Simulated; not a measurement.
# O6Ti2Hg2, PBE: a self-consistent calculation at fixed positions

Program: an electronic-structure code (development build), plane waves with its own PAW datasets. The cell is strained, with displaced atoms. It was generated, and needn't be a real material.

## Input

Lengths are in Å, energies in eV and positions fractional. Keys for the starting density, mixing and convergence are left out.

```yaml
crystal:
  lattice:
    - [2.868773, 4.686913, -0.09022]
    - [-2.757283, 4.622544, -0.126479]
    - [-2.763874, 1.413898, 4.443326]
  atoms:
    - { symbol: O, position: [0.67229, 0.120524, 0.744764] }
    - { symbol: O, position: [0.229828, 0.909551, 0.730861] }
    - { symbol: O, position: [0.851386, 0.514139, 0.753222] }
    - { symbol: O, position: [0.704232, 0.117269, 0.269904] }
    - { symbol: O, position: [0.355018, 0.908078, 0.257548] }
    - { symbol: O, position: [0.145444, 0.494359, 0.239433] }
    - { symbol: Ti, position: [0.011958, 0.98239, 0.979997] }
    - { symbol: Ti, position: [0.5492, 0.992018, 0.525074] }
    - { symbol: Hg, position: [0.237436, 0.536157, 0.7604] }
    - { symbol: Hg, position: [0.714915, 0.478853, 0.274952] }
kpoints:
  mp_grid: { grid: [4, 5, 4], shift: [0.5, 0.5, 0.0] }
magnetization:
  spin_polarized: false
scf:
  occupations: { method: fermi_dirac }
hamiltonian:
  pseudopotentials: { kind: paw }
  xc: pbe
basis:
  ecutwfc: 420
```

## Result

- Free energy: -36031.9944 eV per cell, -3603.1994 eV per atom (its zero depends on the PAW datasets)
- Energy extrapolated to zero smearing: -36031.9943 eV per cell
- Valence electrons: 100
- k-points at the start of the run: 40
- Spin: not polarised

Electrons near each atom are the smooth valence density's integral over a sphere (radii in Å: O 0.95, Ti 1.40, Hg 1.40). The spheres may overlap, only waves up to 11 Å⁻¹ are summed, and the values aren't ionic charges.

| Atom | Electrons |
|---|---|
| O 1 | 5.80 |
| O 2 | 5.76 |
| O 3 | 5.66 |
| O 4 | 5.82 |
| O 5 | 5.63 |
| O 6 | 5.60 |
| Ti 7 | 11.69 |
| Ti 8 | 12.26 |
| Hg 9 | 18.75 |
| Hg 10 | 18.68 |

Long-wave Fourier components of the smooth valence density, as its integral over the cell times exp(-iG·r), in electrons:

| h k l | d, Å | Re | Im |
|---|---|---|---|
| 1 0 0 | 4.558 | -1.99 | 2.10 |
| 0 0 1 | 4.494 | -2.69 | 2.66 |
| 1 1 0 | 4.461 | 7.78 | 4.08 |
| 0 1 1 | 4.441 | -6.68 | 3.82 |
| 1 0 -1 | 3.968 | -4.33 | -13.6 |
| 0 1 0 | 3.957 | -6.50 | 1.70 |
| 1 1 1 | 3.746 | -7.56 | 1.05 |
| 1 -1 -1 | 2.812 | 26.0 | 1.89 |
| 1 1 -1 | 2.792 | 29.3 | 1.25 |
| 1 0 1 | 2.754 | 30.5 | 0.37 |
| 2 1 0 | 2.743 | 21.0 | 1.05 |
| 0 1 2 | 2.706 | 30.5 | -3.99 |
| 1 2 1 | 2.688 | 23.6 | 0.17 |
| 1 -1 0 | 2.399 | -17.9 | -1.09 |

This state isn't known to be the ground state.
